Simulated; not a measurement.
# Ga3Mg3Si3, PBE: a self-consistent calculation at fixed positions

Program: an electronic-structure code (development build), plane waves with its own PAW datasets. The cell is a known structure type with other elements put in, then strained and with its atoms displaced. It was generated, and needn't be a real material.

## Input

Lengths are in Å, energies in eV and positions fractional. Keys for the starting density, mixing and convergence are left out.

```yaml
crystal:
  lattice:
    - [3.306595, 5.919205, -0.056113]
    - [-3.489558, 6.024839, 0.077423]
    - [-0.080686, 0.007434, 4.114357]
  atoms:
    - { symbol: Ga, position: [0.03828, 0.977362, 0.978677] }
    - { symbol: Ga, position: [0.366368, 0.338928, 0.493108] }
    - { symbol: Ga, position: [0.623085, 0.694001, 0.504703] }
    - { symbol: Mg, position: [0.78567, 0.249299, 0.490746] }
    - { symbol: Mg, position: [0.243525, 0.004301, 0.494549] }
    - { symbol: Mg, position: [0.013827, 0.71482, 0.517559] }
    - { symbol: Si, position: [0.438911, 0.559745, 0.922292] }
    - { symbol: Si, position: [0.592003, 0.991607, 0.890613] }
    - { symbol: Si, position: [0.045129, 0.40807, 0.982398] }
kpoints:
  mp_grid: { grid: [3, 3, 5], shift: [0.0, 0.0, 0.5] }
magnetization:
  spin_polarized: false
scf:
  occupations: { method: fermi_dirac }
  lower_state_search: "off"
hamiltonian:
  pseudopotentials: { kind: paw }
  xc: pbe
basis:
  ecutwfc: 420
```

## Result

- Free energy: -19024.7958 eV per cell, -2113.8662 eV per atom (its zero depends on the PAW datasets)
- Energy extrapolated to zero smearing: -19024.7337 eV per cell
- Valence electrons: 81
- k-points at the start of the run: 23
- Spin: not polarised

Electrons near each atom are the smooth valence density's integral over a sphere (radii in Å: Ga 1.40, Mg 1.40, Si 1.40). The spheres may overlap, only waves up to 11 Å⁻¹ are summed, and the values aren't ionic charges.

| Atom | Electrons |
|---|---|
| Ga 1 | 12.12 |
| Ga 2 | 12.15 |
| Ga 3 | 12.11 |
| Mg 4 | 9.10 |
| Mg 5 | 9.25 |
| Mg 6 | 9.07 |
| Si 7 | 3.07 |
| Si 8 | 3.03 |
| Si 9 | 2.91 |

Long-wave Fourier components of the smooth valence density, as its integral over the cell times exp(-iG·r), in electrons:

| h k l | d, Å | Re | Im |
|---|---|---|---|
| 0 1 0 | 5.982 | 6.10 | 1.91 |
| 1 1 0 | 5.970 | 8.83 | -1.98 |
| 1 0 0 | 5.826 | 4.05 | -4.59 |
| 0 0 1 | 4.112 | -29.3 | 3.90 |
| 1 2 0 | 3.481 | 18.5 | -18.1 |
| 0 1 1 | 3.447 | 8.60 | 1.76 |
| 1 0 -1 | 3.412 | 12.8 | -2.07 |
| 1 -1 0 | 3.395 | 17.2 | -11.0 |
| 1 1 1 | 3.391 | 7.95 | 0.98 |
| 2 1 0 | 3.388 | 20.2 | 8.02 |
| 1 1 -1 | 3.382 | 9.56 | -0.02 |
| 0 1 -1 | 3.333 | 13.0 | -0.46 |
| 1 0 1 | 3.309 | 12.3 | -0.36 |
| 0 2 0 | 2.991 | -6.25 | 1.69 |

This state isn't known to be the ground state.
